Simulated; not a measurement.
# Sr4Bi4Zn2, PBE: a self-consistent calculation at fixed positions

Program: an electronic-structure code (development build), plane waves with its own PAW datasets. The cell is a known structure type with other elements put in, at an estimated volume. It was generated, and needn't be a real material.

## Input

Lengths are in Å, energies in eV and positions fractional. Keys for the starting density, mixing and convergence are left out.

```yaml
crystal:
  lattice:
    - [0.0, 0.0, 6.934662]
    - [7.006561, -3.560752, 3.467331]
    - [7.006561, 3.560752, -3.467331]
  atoms:
    - { symbol: Sr, position: [0.29327, 0.07086, 0.6574] }
    - { symbol: Sr, position: [0.70673, 0.92914, 0.3426] }
    - { symbol: Sr, position: [0.20673, 0.6574, 0.07086] }
    - { symbol: Sr, position: [0.79327, 0.3426, 0.92914] }
    - { symbol: Bi, position: [0.28871, 0.82502, 0.40244] }
    - { symbol: Bi, position: [0.71129, 0.17498, 0.59756] }
    - { symbol: Bi, position: [0.21129, 0.40244, 0.82502] }
    - { symbol: Bi, position: [0.78871, 0.59756, 0.17498] }
    - { symbol: Zn, position: [0.25, 0.5, 0.5] }
    - { symbol: Zn, position: [0.75, 0.5, 0.5] }
kpoints:
  mp_grid: { grid: [4, 3, 3], shift: [0.0, 0.0, 0.0] }
magnetization:
  spin_polarized: false
scf:
  occupations: { method: fermi_dirac }
  lower_state_search: "off"
hamiltonian:
  pseudopotentials: { kind: paw }
  xc: pbe
basis:
  ecutwfc: 420
```

## Result

- Free energy: -70408.0874 eV per cell, -7040.8087 eV per atom (its zero depends on the PAW datasets)
- Energy extrapolated to zero smearing: -70408.0698 eV per cell
- Valence electrons: 124
- k-points at the start of the run: 14
- Spin: not polarised

Electrons near each atom are the smooth valence density's integral over a sphere (radii in Å: Sr 1.40, Bi 1.40, Zn 1.40). The spheres may overlap, only waves up to 11 Å⁻¹ are summed, and the values aren't ionic charges.

| Atom | Electrons |
|---|---|
| Sr 1 | 7.99 |
| Sr 2 | 7.99 |
| Sr 3 | 7.99 |
| Sr 4 | 7.99 |
| Bi 5 | 12.99 |
| Bi 6 | 12.99 |
| Bi 7 | 12.99 |
| Bi 8 | 12.99 |
| Zn 9 | 11.23 |
| Zn 10 | 11.23 |

Long-wave Fourier components of the smooth valence density, as its integral over the cell times exp(-iG·r), in electrons:

| h k l | d, Å | Re | Im |
|---|---|---|---|
| 0 1 1 | 7.007 | 25.2 | 0.00 |
| 0 1 0 | 6.349 | -25.5 | 0.00 |
| 0 0 1 | 6.349 | -25.5 | 0.00 |
| 1 2 0 | 4.053 | 16.5 | 0.00 |
| 1 -1 -1 | 4.053 | 16.5 | 0.00 |
| 1 0 -2 | 4.053 | -16.5 | 0.00 |
| 1 1 1 | 4.053 | -16.5 | 0.00 |
| 0 1 2 | 3.906 | -18.9 | 0.00 |
| 0 2 1 | 3.906 | -18.9 | 0.00 |
| 0 1 -1 | 3.561 | -33.6 | 0.00 |
| 0 2 2 | 3.503 | -38.1 | 0.00 |
| 2 1 -1 | 3.467 | 40.0 | 0.00 |
| 0 2 0 | 3.174 | 15.3 | 0.00 |
| 0 0 2 | 3.174 | 15.3 | 0.00 |

This state isn't known to be the ground state.
